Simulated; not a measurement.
# C2Cs2, r2SCAN: a self-consistent calculation at fixed positions

Program: an electronic-structure code (development build), plane waves with its own PAW datasets. The cell is a known structure type with other elements put in, then strained and with its atoms displaced. It was generated, and needn't be a real material.

## Input

Lengths are in Å, energies in eV and positions fractional. Keys for the starting density, mixing and convergence are left out.

```yaml
crystal:
  lattice:
    - [4.068352, 2.450505, 0.003879]
    - [4.079291, -2.468544, -0.010193]
    - [1.166008, -2.485634, -8.267308]
  atoms:
    - { symbol: C, position: [0.261891, 0.489986, 0.753969] }
    - { symbol: C, position: [0.701806, 0.520302, 0.237537] }
    - { symbol: Cs, position: [0.011156, 0.002883, 0.976983] }
    - { symbol: Cs, position: [0.523024, 0.016139, 0.478635] }
kpoints:
  mp_grid: { grid: [4, 5, 2], shift: [0.5, 0.5, 0.0] }
magnetization:
  spin_polarized: false
scf:
  occupations: { method: fermi_dirac }
  lower_state_search: "off"
hamiltonian:
  pseudopotentials: { kind: paw }
  xc: r2scan
basis:
  ecutwfc: 500
```

## Result

- Free energy: -11863.2305 eV per cell, -2965.8076 eV per atom (its zero depends on the PAW datasets)
- Energy extrapolated to zero smearing: -11862.9895 eV per cell
- Valence electrons: 26
- k-points at the start of the run: 20
- Spin: not polarised

Electrons near each atom are the smooth valence density's integral over a sphere (radii in Å: C 1.06, Cs 1.40). The spheres may overlap, only waves up to 11 Å⁻¹ are summed, and the values aren't ionic charges.

| Atom | Electrons |
|---|---|
| C 1 | 3.05 |
| C 2 | 3.05 |
| Cs 3 | 6.67 |
| Cs 4 | 6.67 |

Long-wave Fourier components of the smooth valence density, as its integral over the cell times exp(-iG·r), in electrons:

| h k l | d, Å | Re | Im |
|---|---|---|---|
| 0 0 1 | 8.259 | 0.41 | 0.09 |
| 0 1 1 | 4.154 | 0.24 | 0.44 |
| 1 0 0 | 4.132 | -1.11 | 0.22 |
| 0 0 2 | 4.130 | 3.28 | 2.32 |
| 1 1 0 | 4.034 | 0.69 | 0.77 |
| 0 1 0 | 4.003 | 3.42 | -0.36 |
| 1 0 -1 | 4.000 | 3.21 | -2.77 |
| 1 1 1 | 3.843 | 3.21 | -0.86 |
| 0 1 2 | 3.476 | 12.8 | 1.78 |
| 1 0 1 | 3.451 | 12.7 | 0.95 |
| 1 1 -1 | 3.440 | 12.5 | -1.99 |
| 1 0 -2 | 3.232 | 0.48 | 0.19 |
| 0 1 -1 | 3.224 | -0.65 | 0.27 |
| 1 1 2 | 3.111 | -0.95 | 0.44 |

This state isn't known to be the ground state.
